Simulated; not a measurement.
# RuYbIn2Nd, PBE: a self-consistent calculation at fixed positions

Program: an electronic-structure code (development build), plane waves with its own PAW datasets. The cell is a crystal's, with a point defect. It was generated, and needn't be a real material.

## Input

Lengths are in Å, energies in eV and positions fractional. Keys for the starting density, mixing and convergence are left out.

```yaml
crystal:
  lattice:
    - [0.023751, 4.528818, -0.082635]
    - [4.498033, 0.023751, -0.029467]
    - [2.297201, 2.378107, -5.75345]
  atoms:
    - { symbol: Ru, position: [0.722197, 0.259286, 0.495832] }
    - { symbol: Yb, position: [0.259616, 0.730149, 0.506216] }
    - { symbol: In, position: [0.393339, 0.381501, 0.196208] }
    - { symbol: In, position: [0.649773, 0.643755, 0.722729] }
    - { symbol: Nd, position: [0.993478, 0.999851, 0.00532] }
kpoints:
  mp_grid: { grid: [4, 4, 3], shift: [0.0, 0.0, 0.5] }
magnetization:
  spin_polarized: true
scf:
  occupations: { method: fermi_dirac }
hamiltonian:
  pseudopotentials: { kind: paw }
  xc: pbe
basis:
  ecutwfc: 420
```

## Result

- Free energy: -38199.2504 eV per cell, -7639.8501 eV per atom (its zero depends on the PAW datasets)
- Energy extrapolated to zero smearing: -38199.0849 eV per cell
- Valence electrons: 80
- k-points at the start of the run: 26
- Spin: collinear
- Total spin moment of the cell: about 3.9 μB

Electrons near each atom are the smooth valence density's integral over a sphere (radii in Å: Ru 1.40, Yb 1.40, In 1.40, Nd 1.40). The spheres may overlap, only waves up to 11 Å⁻¹ are summed, and the values aren't ionic charges. The spin moments are the program's own, from other spheres that don't overlap.

| Atom | Electrons | Spin moment, μB |
|---|---|---|
| Ru 1 | 15.07 | -0.03 |
| Yb 2 | 22.36 | 0.03 |
| In 3 | 11.72 | 0.02 |
| In 4 | 11.95 | 0.01 |
| Nd 5 | 11.50 | 3.42 |

Long-wave Fourier components of the smooth valence density, as its integral over the cell times exp(-iG·r), in electrons:

| h k l | d, Å | Re | Im |
|---|---|---|---|
| 0 0 1 | 5.694 | -22.3 | 0.55 |
| 1 0 1 | 4.259 | -1.30 | 5.46 |
| 0 1 1 | 4.201 | -3.71 | -9.89 |
| 0 1 0 | 4.165 | -6.97 | 7.89 |
| 1 0 0 | 4.155 | -7.37 | -4.98 |
| 1 1 1 | 3.207 | -4.30 | -1.21 |
| 1 -1 0 | 3.174 | -3.74 | 0.13 |
| 1 0 2 | 2.962 | 9.87 | -3.96 |
| 0 1 2 | 2.919 | 12.8 | 9.71 |
| 0 1 -1 | 2.883 | 18.9 | -9.60 |
| 1 0 -1 | 2.858 | 16.7 | 3.68 |
| 0 0 2 | 2.847 | 18.8 | -8.16 |
| 1 1 2 | 2.836 | 34.0 | 2.10 |
| 1 -1 1 | 2.792 | 30.8 | -0.95 |

This state isn't known to be the ground state. An open f shell has many self-consistent states, and a run often ends in a higher one.
